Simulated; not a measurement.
# Cl2Br6, a composed functional: a self-consistent calculation at fixed positions

Program: an electronic-structure code (development build), plane waves with its own PAW datasets. The cell is a known structure type with other elements put in, then strained and with its atoms displaced. It was generated, and needn't be a real material.

## Input

Lengths are in Å, energies in eV and positions fractional. Keys for the starting density, mixing and convergence are left out.

```yaml
crystal:
  lattice:
    - [3.267284, 5.63597, -0.101477]
    - [-3.253401, 5.627955, -0.037068]
    - [-3.319952, 1.796407, 6.164929]
  atoms:
    - { symbol: Cl, position: [0.346272, 0.328948, 0.996623] }
    - { symbol: Cl, position: [0.674352, 0.676387, 0.998513] }
    - { symbol: Br, position: [0.087085, 0.198405, 0.227615] }
    - { symbol: Br, position: [0.747724, 0.836551, 0.231954] }
    - { symbol: Br, position: [0.417409, 0.507817, 0.226324] }
    - { symbol: Br, position: [0.900432, 0.838734, 0.754835] }
    - { symbol: Br, position: [0.257741, 0.155212, 0.795549] }
    - { symbol: Br, position: [0.614624, 0.455163, 0.787006] }
kpoints:
  mp_grid: { grid: [4, 4, 3], shift: [0.0, 0.0, 0.0] }
magnetization:
  spin_polarized: false
scf:
  occupations: { method: gaussian, width: 0.0627 }
  lower_state_search: "off"
hamiltonian:
  pseudopotentials: { kind: paw }
  xc: { exchange: r2scan, correlation: pbesol }
basis:
  ecutwfc: 500
```

## Result

- Free energy: -18959.9991 eV per cell, -2369.9999 eV per atom (its zero depends on the PAW datasets)
- Energy extrapolated to zero smearing: -18959.9856 eV per cell
- Valence electrons: 56
- k-points at the start of the run: 26
- Spin: not polarised

Electrons near each atom are the smooth valence density's integral over a sphere (radii in Å: Cl 1.28, Br 1.40). The spheres may overlap, only waves up to 11 Å⁻¹ are summed, and the values aren't ionic charges.

| Atom | Electrons |
|---|---|
| Cl 1 | 6.11 |
| Cl 2 | 6.08 |
| Br 3 | 5.96 |
| Br 4 | 5.98 |
| Br 5 | 5.94 |
| Br 6 | 5.96 |
| Br 7 | 5.97 |
| Br 8 | 5.94 |

Long-wave Fourier components of the smooth valence density, as its integral over the cell times exp(-iG·r), in electrons:

| h k l | d, Å | Re | Im |
|---|---|---|---|
| 0 0 1 | 6.154 | 16.8 | -0.09 |
| 1 1 0 | 5.423 | -6.72 | 0.74 |
| 0 1 1 | 5.399 | -4.52 | -0.04 |
| 1 0 0 | 5.356 | -5.57 | 1.62 |
| 1 0 -1 | 4.882 | -4.63 | -0.59 |
| 0 1 0 | 4.801 | -4.85 | -1.34 |
| 1 1 1 | 4.755 | -5.97 | 0.20 |
| 1 1 -1 | 3.614 | -3.75 | -1.20 |
| 0 1 2 | 3.579 | -1.85 | 0.29 |
| 1 0 1 | 3.523 | -5.68 | -0.15 |
| 1 -1 -1 | 3.260 | -1.47 | -0.22 |
| 2 1 0 | 3.256 | -3.17 | -0.59 |
| 1 2 1 | 3.250 | -2.03 | -0.36 |
| 1 0 -2 | 3.133 | -4.32 | 0.10 |

This state isn't known to be the ground state.
